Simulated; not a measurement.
# Rb2Br2F2, a composed functional: a self-consistent calculation at fixed positions

Program: an electronic-structure code (development build), plane waves with its own PAW datasets. The cell is a known structure type with other elements put in, then strained and with its atoms displaced. It was generated, and needn't be a real material.

## Input

Lengths are in Å, energies in eV and positions fractional. Keys for the starting density, mixing and convergence are left out.

```yaml
crystal:
  lattice:
    - [4.626549, -0.002478, -0.00484]
    - [-0.002478, 4.63199, 0.003072]
    - [-0.007989, 0.00507, 7.637998]
  atoms:
    - { symbol: Rb, position: [0.257225, 0.236232, 0.196518] }
    - { symbol: Rb, position: [0.752096, 0.784479, 0.80066] }
    - { symbol: Br, position: [0.233123, 0.24294, 0.665491] }
    - { symbol: Br, position: [0.793793, 0.741267, 0.341521] }
    - { symbol: F, position: [0.719951, 0.195988, 0.026699] }
    - { symbol: F, position: [0.234109, 0.765188, 0.021022] }
kpoints:
  mp_grid: { grid: [4, 4, 3], shift: [0.0, 0.5, 0.5] }
magnetization:
  spin_polarized: false
scf:
  occupations: { method: fermi_dirac }
  lower_state_search: "off"
hamiltonian:
  pseudopotentials: { kind: paw }
  xc: { exchange: { pbe: 0.44, rpbe: 0.56 }, correlation: lda }
basis:
  ecutwfc: 420
```

## Result

- Free energy: -13920.2003 eV per cell, -2320.0334 eV per atom (its zero depends on the PAW datasets)
- Energy extrapolated to zero smearing: -13920.0063 eV per cell
- Valence electrons: 46
- k-points at the start of the run: 24
- Spin: not polarised

Electrons near each atom are the smooth valence density's integral over a sphere (radii in Å: Rb 1.40, Br 1.40, F 0.96). The spheres may overlap, only waves up to 11 Å⁻¹ are summed, and the values aren't ionic charges.

| Atom | Electrons |
|---|---|
| Rb 1 | 7.52 |
| Rb 2 | 7.50 |
| Br 3 | 5.92 |
| Br 4 | 5.86 |
| F 5 | 6.61 |
| F 6 | 6.60 |

Long-wave Fourier components of the smooth valence density, as its integral over the cell times exp(-iG·r), in electrons:

| h k l | d, Å | Re | Im |
|---|---|---|---|
| 0 0 1 | 7.638 | 12.2 | -1.87 |
| 0 1 0 | 4.632 | 4.58 | 0.15 |
| 1 0 0 | 4.627 | 1.06 | -0.29 |
| 0 1 1 | 3.963 | -0.33 | 0.70 |
| 1 0 -1 | 3.961 | 1.97 | -0.13 |
| 0 1 -1 | 3.958 | 6.66 | -0.54 |
| 1 0 1 | 3.954 | -4.84 | -0.41 |
| 0 0 2 | 3.819 | -0.47 | -3.65 |
| 1 -1 0 | 3.275 | 4.20 | -0.77 |
| 1 1 0 | 3.272 | -4.87 | 4.01 |
| 1 -1 -1 | 3.013 | -8.80 | -1.55 |
| 1 1 -1 | 3.008 | 10.2 | 4.44 |
| 1 -1 1 | 3.007 | -13.3 | 2.07 |
| 1 1 1 | 3.007 | 10.8 | 1.32 |

This state isn't known to be the ground state.
